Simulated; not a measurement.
# NaYb2Se4, PBEsol: a self-consistent calculation at fixed positions

Program: an electronic-structure code (development build), plane waves with its own PAW datasets. The cell is a crystal's, with a point defect. It was generated, and needn't be a real material.

## Input

Lengths are in Å, energies in eV and positions fractional. Keys for the starting density, mixing and convergence are left out.

```yaml
crystal:
  lattice:
    - [6.157239, 3.555255, 0.013161]
    - [-2.048575, 3.548608, 0.028367]
    - [-0.014896, -2.31843, 6.990139]
  atoms:
    - { symbol: Na, position: [0.487069, 0.514193, 0.974928] }
    - { symbol: Yb, position: [0.219298, 0.729285, 0.513843] }
    - { symbol: Yb, position: [0.74277, 0.23524, 0.50265] }
    - { symbol: Se, position: [0.126399, 0.409837, 0.734077] }
    - { symbol: Se, position: [0.607061, 0.873119, 0.734572] }
    - { symbol: Se, position: [0.328219, 0.126673, 0.278516] }
    - { symbol: Se, position: [0.909094, 0.672631, 0.300148] }
kpoints:
  mp_grid: { grid: [3, 5, 3], shift: [0.0, 0.0, 0.0] }
magnetization:
  spin_polarized: false
scf:
  occupations: { method: fermi_dirac }
  lower_state_search: "off"
hamiltonian:
  pseudopotentials: { kind: paw }
  xc: pbesol
basis:
  ecutwfc: 420
```

## Result

- Free energy: -50533.5444 eV per cell, -7219.0778 eV per atom (its zero depends on the PAW datasets)
- Energy extrapolated to zero smearing: -50533.3513 eV per cell
- Valence electrons: 121
- k-points at the start of the run: 23
- Spin: not polarised

Electrons near each atom are the smooth valence density's integral over a sphere (radii in Å: Na 1.40, Yb 1.40, Se 1.40). The spheres may overlap, only waves up to 11 Å⁻¹ are summed, and the values aren't ionic charges.

| Atom | Electrons |
|---|---|
| Na 1 | 8.23 |
| Yb 2 | 22.22 |
| Yb 3 | 21.93 |
| Se 4 | 15.04 |
| Se 5 | 14.99 |
| Se 6 | 14.91 |
| Se 7 | 15.07 |

Long-wave Fourier components of the smooth valence density, as its integral over the cell times exp(-iG·r), in electrons:

| h k l | d, Å | Re | Im |
|---|---|---|---|
| 1 0 0 | 7.015 | -0.69 | -6.72 |
| 0 0 1 | 7.006 | -45.7 | 4.44 |
| 1 0 -1 | 5.419 | -11.0 | 5.80 |
| 1 0 1 | 4.596 | -14.7 | -7.50 |
| 0 1 0 | 3.947 | -6.84 | 5.06 |
| 0 1 -1 | 3.918 | -4.06 | 4.91 |
| 2 0 0 | 3.507 | -26.3 | -9.92 |
| 1 -1 0 | 3.506 | -27.6 | 1.25 |
| 0 0 2 | 3.503 | -2.19 | 5.10 |
| 1 1 -1 | 3.493 | -20.3 | -10.2 |
| 1 1 0 | 3.377 | -3.71 | 11.6 |
| 2 0 -1 | 3.364 | -3.50 | 2.95 |
| 1 0 -2 | 3.361 | -3.19 | 4.26 |
| 1 -1 1 | 3.353 | -4.15 | -3.93 |

This state isn't known to be the ground state.
